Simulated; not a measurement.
# SmH2, a composed functional: a self-consistent calculation at fixed positions

Program: an electronic-structure code (development build), plane waves with its own PAW datasets. The cell is a slab in vacuum. It was generated, and needn't be a real material.

## Input

Lengths are in Å, energies in eV and positions fractional. Keys for the starting density, mixing and convergence are left out.

```yaml
crystal:
  lattice:
    - [3.726756, 0.0, 0.0]
    - [-1.870523, 3.350157, 0.0]
    - [0.0, 0.0, 17.895638]
  atoms:
    - { symbol: Sm, position: [0.875255, 0.272665, 0.088626] }
    - { symbol: H, position: [0.490712, 0.447325, 0.126804] }
    - { symbol: H, position: [0.223545, 0.826134, 0.046068] }
kpoints:
  mp_grid: { grid: [6, 5, 1], shift: [0.0, 0.0, 0.0] }
magnetization:
  spin_polarized: false
scf:
  occupations: { method: fermi_dirac }
  lower_state_search: "off"
hamiltonian:
  pseudopotentials: { kind: paw }
  xc: { exchange: rpbe, correlation: lyp }
basis:
  ecutwfc: 420
```

## Result

- Free energy: -8275.7438 eV per cell, -2758.5813 eV per atom (its zero depends on the PAW datasets)
- Energy extrapolated to zero smearing: -8275.4966 eV per cell
- Valence electrons: 18
- k-points at the start of the run: 16
- Spin: not polarised

Electrons near each atom are the smooth valence density's integral over a sphere (radii in Å: Sm 1.40, H 0.66). The spheres may overlap, only waves up to 11 Å⁻¹ are summed, and the values aren't ionic charges.

| Atom | Electrons |
|---|---|
| Sm 1 | 13.78 |
| H 2 | 0.74 |
| H 3 | 0.71 |

Long-wave Fourier components of the smooth valence density, as the integral over the cell of the density times exp(-iG·r), in electrons:

| h k l | d, Å | Re | Im |
|---|---|---|---|
| 0 0 1 | 17.896 | 14.9 | -9.26 |
| 0 0 2 | 8.948 | 7.28 | -14.7 |
| 0 0 3 | 5.965 | -1.41 | -14.7 |
| 0 0 4 | 4.474 | -7.79 | -10.2 |
| 0 0 5 | 3.579 | -10.2 | -3.82 |
| 0 1 0 | 3.350 | -1.79 | -8.91 |
| 0 1 1 | 3.293 | -6.24 | -6.11 |
| 0 1 -1 | 3.293 | 3.62 | -8.54 |
| 1 -1 0 | 3.260 | -7.27 | 4.81 |
| 1 0 0 | 3.254 | 5.81 | 5.60 |
| 1 -1 1 | 3.207 | -3.72 | 7.45 |
| 1 -1 -1 | 3.207 | -8.93 | 0.58 |
| 1 0 1 | 3.201 | 8.18 | 1.80 |
| 1 0 -1 | 3.201 | 1.89 | 7.42 |

A later search on this cell and these settings reached a state 2.3 meV per atom lower, so the state above isn't the ground state. Spin polarisation was switched off, and a magnetic state may lie much lower.
